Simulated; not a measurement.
# Mg3Pt2Si2, PBE: a self-consistent calculation at fixed positions

Program: an electronic-structure code (development build), plane waves with its own PAW datasets. The cell is a crystal's, with a point defect. It was generated, and needn't be a real material.

## Input

Lengths are in Å, energies in eV and positions fractional. Keys for the starting density, mixing and convergence are left out.

```yaml
crystal:
  lattice:
    - [2.135982, 3.666521, -0.005109]
    - [-2.143291, 3.67074, -0.015639]
    - [0.021144, -0.024054, 8.521268]
  atoms:
    - { symbol: Mg, position: [0.337629, 0.295432, 0.575478] }
    - { symbol: Mg, position: [0.674822, 0.67512, 0.098571] }
    - { symbol: Mg, position: [0.346873, 0.310886, 0.933415] }
    - { symbol: Pt, position: [0.305906, 0.371277, 0.25461] }
    - { symbol: Pt, position: [0.628421, 0.726852, 0.725488] }
    - { symbol: Si, position: [0.051985, 0.945225, 0.258123] }
    - { symbol: Si, position: [0.005847, 0.944365, 0.760356] }
kpoints:
  mp_grid: { grid: [5, 5, 2], shift: [0.0, 0.5, 0.5] }
magnetization:
  spin_polarized: false
scf:
  occupations: { method: fermi_dirac }
  lower_state_search: "off"
hamiltonian:
  pseudopotentials: { kind: paw }
  xc: pbe
basis:
  ecutwfc: 420
```

## Result

- Free energy: -32091.3789 eV per cell, -4584.4827 eV per atom (its zero depends on the PAW datasets)
- Energy extrapolated to zero smearing: -32091.3367 eV per cell
- Valence electrons: 74
- k-points at the start of the run: 25
- Spin: not polarised

Electrons near each atom are the smooth valence density's integral over a sphere (radii in Å: Mg 1.40, Pt 1.40, Si 1.40). The spheres may overlap, only waves up to 11 Å⁻¹ are summed, and the values aren't ionic charges.

| Atom | Electrons |
|---|---|
| Mg 1 | 9.06 |
| Mg 2 | 9.10 |
| Mg 3 | 9.06 |
| Pt 4 | 17.26 |
| Pt 5 | 17.27 |
| Si 6 | 3.68 |
| Si 7 | 3.70 |

Long-wave Fourier components of the smooth valence density, as its integral over the cell times exp(-iG·r), in electrons:

| h k l | d, Å | Re | Im |
|---|---|---|---|
| 0 0 1 | 8.521 | 4.81 | 2.46 |
| 0 0 2 | 4.261 | -18.5 | -11.2 |
| 0 1 0 | 3.700 | -16.1 | -3.01 |
| 1 0 0 | 3.693 | -21.9 | -9.41 |
| 1 1 0 | 3.669 | -24.2 | 7.86 |
| 0 1 -1 | 3.402 | 7.69 | -2.81 |
| 1 0 1 | 3.390 | -12.8 | -1.16 |
| 1 0 -1 | 3.387 | 9.31 | 10.0 |
| 0 1 1 | 3.385 | -13.4 | 10.4 |
| 1 1 -1 | 3.377 | -12.6 | 0.57 |
| 1 1 1 | 3.363 | 9.59 | -6.38 |
| 0 0 3 | 2.840 | 4.50 | 7.70 |
| 0 1 -2 | 2.803 | -5.52 | -11.7 |
| 1 0 2 | 2.793 | 10.7 | 2.72 |

This state isn't known to be the ground state.
